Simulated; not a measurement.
# Ni10Eu2, a composed functional: a self-consistent calculation at fixed positions

Program: an electronic-structure code (development build), plane waves with its own PAW datasets. The cell is disordered. It was generated, and needn't be a real material.

## Input

Lengths are in Å, energies in eV and positions fractional. Keys for the starting density, mixing and convergence are left out.

```yaml
crystal:
  lattice:
    - [4.335426, -0.065739, 0.529358]
    - [-0.034729, 7.18013, -0.289616]
    - [0.610471, 2.019331, 5.967225]
  atoms:
    - { symbol: Ni, position: [0.569639, 0.783177, 0.02442] }
    - { symbol: Ni, position: [0.504333, 0.385718, 0.676769] }
    - { symbol: Ni, position: [0.302768, 0.011112, 0.806119] }
    - { symbol: Ni, position: [0.454808, 0.849695, 0.431998] }
    - { symbol: Ni, position: [0.626829, 0.318766, 0.030825] }
    - { symbol: Ni, position: [0.873549, 0.656609, 0.46507] }
    - { symbol: Eu, position: [0.025833, 0.05928, 0.217755] }
    - { symbol: Eu, position: [0.106766, 0.630161, 0.846873] }
    - { symbol: Ni, position: [0.012327, 0.287578, 0.636195] }
    - { symbol: Ni, position: [0.460101, 0.177184, 0.42594] }
    - { symbol: Ni, position: [0.878574, 0.413085, 0.288261] }
    - { symbol: Ni, position: [0.36935, 0.510074, 0.329344] }
kpoints:
  mp_grid: { grid: [4, 3, 3], shift: [0.0, 0.0, 0.5] }
magnetization:
  spin_polarized: false
scf:
  occupations: { method: fermi_dirac }
  lower_state_search: "off"
hamiltonian:
  pseudopotentials: { kind: paw }
  xc: { exchange: slater, correlation: vwn5 }
basis:
  ecutwfc: 420
```

## Result

- Free energy: -74854.3131 eV per cell, -6237.8594 eV per atom (its zero depends on the PAW datasets)
- Energy extrapolated to zero smearing: -74853.2766 eV per cell
- Valence electrons: 214
- k-points at the start of the run: 19
- Spin: not polarised

Electrons near each atom are the smooth valence density's integral over a sphere (radii in Å: Ni 1.38, Eu 1.40). The spheres may overlap, only waves up to 11 Å⁻¹ are summed, and the values aren't ionic charges.

| Atom | Electrons |
|---|---|
| Ni 1 | 17.46 |
| Ni 2 | 17.90 |
| Ni 3 | 17.55 |
| Ni 4 | 17.63 |
| Ni 5 | 17.61 |
| Ni 6 | 17.69 |
| Eu 7 | 14.85 |
| Eu 8 | 14.87 |
| Ni 9 | 17.74 |
| Ni 10 | 18.01 |
| Ni 11 | 18.04 |
| Ni 12 | 17.90 |

Long-wave Fourier components of the smooth valence density, as its integral over the cell times exp(-iG·r), in electrons:

| h k l | d, Å | Re | Im |
|---|---|---|---|
| 0 1 0 | 6.871 | -23.1 | -17.3 |
| 0 0 1 | 5.925 | -26.9 | -13.7 |
| 0 1 1 | 5.320 | 15.8 | 14.6 |
| 1 0 0 | 4.259 | -26.5 | -5.21 |
| 0 1 -1 | 3.953 | 7.22 | 3.34 |
| 1 0 1 | 3.889 | 17.5 | 9.78 |
| 1 -1 0 | 3.771 | -14.3 | -20.2 |
| 1 1 1 | 3.559 | 19.5 | -9.04 |
| 1 1 0 | 3.486 | -7.38 | -23.3 |
| 0 2 1 | 3.439 | -2.33 | -4.82 |
| 0 2 0 | 3.436 | -9.88 | 17.7 |
| 1 -1 1 | 3.234 | 13.6 | 1.42 |
| 1 0 -1 | 3.144 | -21.7 | 4.88 |
| 1 -1 -1 | 3.131 | -15.5 | 6.33 |

This state isn't known to be the ground state.
